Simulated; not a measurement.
# AlPO4, PBE: a self-consistent calculation at fixed positions

Program: an electronic-structure code (development build), plane waves with its own PAW datasets. The cell is strained, with displaced atoms. It was generated, and needn't be a real material.

## Input

Lengths are in Å, energies in eV and positions fractional. Keys for the starting density, mixing and convergence are left out.

```yaml
crystal:
  lattice:
    - [4.044057, 0.097358, -0.029636]
    - [0.063569, 2.503348, -0.040135]
    - [0.161787, -0.059929, 4.152079]
  atoms:
    - { symbol: Al, position: [0.958594, 0.91706, 0.990343], spin: 0.1667 }
    - { symbol: P, position: [0.500265, 0.505796, 0.462367], spin: 0.1667 }
    - { symbol: O, position: [0.673288, 0.006538, 0.309792], spin: 0.1667 }
    - { symbol: O, position: [0.327072, 0.063801, 0.662254], spin: 0.1667 }
    - { symbol: O, position: [0.76349, 0.483141, 0.791629], spin: 0.1667 }
    - { symbol: O, position: [0.217365, 0.51742, 0.131769], spin: 0.1667 }
kpoints:
  mp_grid: { grid: [5, 7, 4], shift: [0.0, 0.5, 0.0] }
magnetization:
  spin_polarized: true
scf:
  occupations: { method: fermi_dirac, width: 0.0541 }
hamiltonian:
  pseudopotentials: { kind: paw }
  xc: pbe
basis:
  ecutwfc: 420
total_charge: -1.0
```

## Result

- Free energy: -3543.9998 eV per cell, -590.6666 eV per atom (its zero depends on the PAW datasets)
- Energy extrapolated to zero smearing: -3543.9931 eV per cell
- Valence electrons: 33
- k-points at the start of the run: 71
- Spin: collinear, with every site's spin moment under 0.01 μB

Electrons near each atom are the smooth valence density's integral over a sphere (radii in Å: Al 1.40, P 1.39, O 0.95). The spheres may overlap, only waves up to 11 Å⁻¹ are summed, and the values aren't ionic charges.

| Atom | Electrons |
|---|---|
| Al 1 | 6.78 |
| P 2 | 10.40 |
| O 3 | 6.41 |
| O 4 | 6.21 |
| O 5 | 6.18 |
| O 6 | 6.13 |

Long-wave Fourier components of the smooth valence density, as its integral over the cell times exp(-iG·r), in electrons:

| h k l | d, Å | Re | Im |
|---|---|---|---|
| 0 0 1 | 4.152 | -1.11 | 0.24 |
| 1 0 0 | 4.038 | -4.76 | 0.34 |
| 1 0 1 | 2.943 | 4.01 | -0.81 |
| 1 0 -1 | 2.848 | 4.92 | -1.26 |
| 0 1 0 | 2.500 | -1.29 | -1.50 |
| 1 1 0 | 2.175 | -3.82 | 0.90 |
| 0 1 -1 | 2.172 | -7.27 | 2.08 |
| 0 1 1 | 2.113 | -3.87 | -0.24 |
| 1 -1 0 | 2.079 | -3.16 | -0.52 |
| 0 0 2 | 2.076 | -6.54 | -2.05 |
| 2 0 0 | 2.019 | -9.28 | -0.76 |
| 1 1 -1 | 1.934 | -8.17 | 1.88 |
| 1 1 1 | 1.920 | 10.3 | 0.55 |
| 1 -1 1 | 1.892 | 9.08 | 2.92 |

This state isn't known to be the ground state.
